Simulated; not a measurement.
# O6CaAs2W, a composed functional: a self-consistent calculation at fixed positions

Program: an electronic-structure code (development build), plane waves with its own PAW datasets. The cell is a known structure type with other elements put in, then strained and with its atoms displaced. It was generated, and needn't be a real material.

## Input

Lengths are in Å, energies in eV and positions fractional. Keys for the starting density, mixing and convergence are left out.

```yaml
crystal:
  lattice:
    - [0.002383, 5.322018, 0.000115]
    - [5.320878, 0.002383, -0.000575]
    - [2.662038, 2.662119, -3.770771]
  atoms:
    - { symbol: O, position: [0.294618, 0.221185, 0.996671] }
    - { symbol: O, position: [0.210495, 0.702862, 0.997329] }
    - { symbol: O, position: [0.74373, 0.786829, 0.970631] }
    - { symbol: O, position: [0.807922, 0.279268, 0.999963] }
    - { symbol: Ca, position: [0.53331, 0.510721, 0.972581] }
    - { symbol: As, position: [0.741466, 0.242515, 0.503337] }
    - { symbol: As, position: [0.251981, 0.726395, 0.495688] }
    - { symbol: W, position: [0.000405, 0.97452, 0.008153] }
    - { symbol: O, position: [0.23727, 0.213228, 0.538047] }
    - { symbol: O, position: [0.76729, 0.757596, 0.464542] }
kpoints:
  mp_grid: { grid: [4, 4, 5], shift: [0.5, 0.5, 0.0] }
magnetization:
  spin_polarized: false
scf:
  occupations: { method: fermi_dirac, width: 0.1195 }
  lower_state_search: "off"
hamiltonian:
  pseudopotentials: { kind: paw }
  xc:
    exchange: { pbe: { weight: 1.0, kappa: 1.061, mu: 0.1623 } }
    correlation: pbe
basis:
  ecutwfc: 420
```

## Result

- Free energy: -25136.5578 eV per cell, -2513.6558 eV per atom (its zero depends on the PAW datasets)
- Energy extrapolated to zero smearing: -25136.4587 eV per cell
- Valence electrons: 90
- k-points at the start of the run: 40
- Spin: not polarised

Electrons near each atom are the smooth valence density's integral over a sphere (radii in Å: O 0.95, Ca 1.40, As 1.40, W 1.40). The spheres may overlap, only waves up to 11 Å⁻¹ are summed, and the values aren't ionic charges.

| Atom | Electrons |
|---|---|
| O 1 | 5.71 |
| O 2 | 5.79 |
| O 3 | 5.85 |
| O 4 | 5.77 |
| Ca 5 | 10.57 |
| As 6 | 13.45 |
| As 7 | 13.45 |
| W 8 | 14.73 |
| O 9 | 5.82 |
| O 10 | 5.94 |

Long-wave Fourier components of the smooth valence density, as its integral over the cell times exp(-iG·r), in electrons:

| h k l | d, Å | Re | Im |
|---|---|---|---|
| 1 0 0 | 4.348 | 4.18 | 1.46 |
| 1 0 1 | 4.348 | 4.68 | -0.39 |
| 0 1 1 | 4.348 | 3.76 | 0.47 |
| 0 1 0 | 4.347 | 2.13 | 1.85 |
| 0 0 1 | 3.771 | 3.40 | 1.83 |
| 1 1 1 | 3.764 | 1.97 | -1.29 |
| 1 -1 0 | 3.761 | 2.67 | -1.51 |
| 1 1 2 | 2.664 | 20.3 | 2.07 |
| 1 1 0 | 2.664 | 20.2 | 2.28 |
| 1 -1 -1 | 2.663 | 20.8 | -3.53 |
| 1 -1 1 | 2.663 | 20.8 | -0.70 |
| 2 0 1 | 2.661 | 23.5 | 0.65 |
| 0 2 1 | 2.660 | 22.0 | 5.57 |
| 0 1 2 | 2.273 | -4.63 | -1.31 |

This state isn't known to be the ground state.
